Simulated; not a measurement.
# ZnPb2, LDA: a self-consistent calculation at fixed positions

Program: an electronic-structure code (development build), plane waves with its own PAW datasets. The cell is a known structure type with other elements put in, at an estimated volume. It was generated, and needn't be a real material.

## Input

Lengths are in Å, energies in eV and positions fractional. Keys for the starting density, mixing and convergence are left out.

```yaml
crystal:
  lattice:
    - [0.0, 3.945308, 0.0]
    - [3.945308, 0.0, 0.0]
    - [1.972654, 1.972654, -7.018806]
  atoms:
    - { symbol: Zn, position: [0.0, 0.0, 0.0] }
    - { symbol: Pb, position: [0.37, 0.37, 0.26] }
    - { symbol: Pb, position: [0.63, 0.63, 0.74] }
kpoints:
  mp_grid: { grid: [5, 5, 3], shift: [0.5, 0.5, 0.0] }
magnetization:
  spin_polarized: false
scf:
  occupations: { method: fermi_dirac }
  lower_state_search: "off"
hamiltonian:
  pseudopotentials: { kind: paw }
  xc: lda
basis:
  ecutwfc: 420
```

## Result

- Free energy: -26449.3155 eV per cell, -8816.4385 eV per atom (its zero depends on the PAW datasets)
- Energy extrapolated to zero smearing: -26449.2849 eV per cell
- Valence electrons: 40
- k-points at the start of the run: 24
- Spin: not polarised

Electrons near each atom are the smooth valence density's integral over a sphere (radii in Å: Zn 1.40, Pb 1.40). The spheres may overlap, only waves up to 11 Å⁻¹ are summed, and the values aren't ionic charges.

| Atom | Electrons |
|---|---|
| Zn 1 | 10.90 |
| Pb 2 | 11.86 |
| Pb 3 | 11.86 |

Long-wave Fourier components of the smooth valence density, as its integral over the cell times exp(-iG·r), in electrons:

| h k l | d, Å | Re | Im |
|---|---|---|---|
| 0 0 1 | 7.019 | 9.56 | 0.00 |
| 0 1 0 | 3.798 | -3.09 | 0.00 |
| 0 1 1 | 3.798 | -3.09 | 0.00 |
| 1 0 0 | 3.798 | -3.09 | 0.00 |
| 1 0 1 | 3.798 | -3.09 | 0.00 |
| 0 0 2 | 3.509 | -7.96 | 0.00 |
| 0 1 2 | 3.016 | 19.9 | 0.00 |
| 0 1 -1 | 3.016 | 19.9 | 0.00 |
| 1 0 2 | 3.016 | 19.9 | 0.00 |
| 1 0 -1 | 3.016 | 19.9 | 0.00 |
| 1 1 1 | 2.790 | 21.8 | 0.00 |
| 1 -1 0 | 2.790 | 21.8 | 0.00 |
| 1 1 0 | 2.592 | 6.88 | 0.00 |
| 1 1 2 | 2.592 | 6.88 | 0.00 |

This state isn't known to be the ground state.
